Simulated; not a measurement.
# Zn2Pb2SeTe, PBE: a self-consistent calculation at fixed positions

Program: an electronic-structure code (development build), plane waves with its own PAW datasets. The cell is a crystal's, with a point defect. It was generated, and needn't be a real material.

## Input

Lengths are in Å, energies in eV and positions fractional. Keys for the starting density, mixing and convergence are left out.

```yaml
crystal:
  lattice:
    - [4.843265, 0.103195, -0.047962]
    - [-2.332263, 3.939345, -0.014207]
    - [-0.097122, -0.089293, 9.632913]
  atoms:
    - { symbol: Zn, position: [0.378857, 0.671018, 0.723645] }
    - { symbol: Zn, position: [0.654323, 0.284106, 0.248279] }
    - { symbol: Pb, position: [0.268095, 0.615979, 0.25828] }
    - { symbol: Pb, position: [0.607517, 0.298622, 0.777077] }
    - { symbol: Se, position: [0.0155, 0.910593, 0.006478] }
    - { symbol: Te, position: [0.895344, 0.006676, 0.526167] }
kpoints:
  mp_grid: { grid: [4, 5, 2], shift: [0.0, 0.5, 0.0] }
magnetization:
  spin_polarized: false
scf:
  occupations: { method: cold, width: 0.0196 }
  lower_state_search: "off"
hamiltonian:
  pseudopotentials: { kind: paw }
  xc: pbe
total_charge: -1
basis:
  ecutwfc: 420
```

## Result

- Free energy: -42891.2646 eV per cell, -7148.5441 eV per atom (its zero depends on the PAW datasets)
- Energy extrapolated to zero smearing: -42891.2647 eV per cell
- Valence electrons: 85
- k-points at the start of the run: 22
- Spin: not polarised

Electrons near each atom are the smooth valence density's integral over a sphere (radii in Å: Zn 1.40, Pb 1.40, Se 1.40, Te 1.40). The spheres may overlap, only waves up to 11 Å⁻¹ are summed, and the values aren't ionic charges.

| Atom | Electrons |
|---|---|
| Zn 1 | 11.28 |
| Zn 2 | 11.16 |
| Pb 3 | 12.04 |
| Pb 4 | 12.07 |
| Se 5 | 14.80 |
| Te 6 | 14.05 |

Long-wave Fourier components of the smooth valence density, as its integral over the cell times exp(-iG·r), in electrons:

| h k l | d, Å | Re | Im |
|---|---|---|---|
| 0 0 1 | 9.630 | 0.26 | 1.50 |
| 0 0 2 | 4.815 | -14.8 | -4.10 |
| 1 0 0 | 4.219 | 1.01 | 3.74 |
| 1 -1 0 | 4.060 | 0.94 | 0.89 |
| 0 1 0 | 3.988 | 5.83 | 2.66 |
| 1 0 -1 | 3.903 | 5.36 | 1.09 |
| 1 0 1 | 3.827 | 1.76 | -11.9 |
| 1 -1 -1 | 3.750 | 2.91 | -25.0 |
| 1 -1 1 | 3.732 | -0.11 | -10.9 |
| 0 1 -1 | 3.708 | 2.56 | 0.81 |
| 0 1 1 | 3.661 | -2.37 | 6.78 |
| 1 0 -2 | 3.216 | 37.2 | 9.81 |
| 0 0 3 | 3.210 | 3.75 | 5.33 |
| 1 0 2 | 3.132 | 35.1 | 2.77 |

This state isn't known to be the ground state.
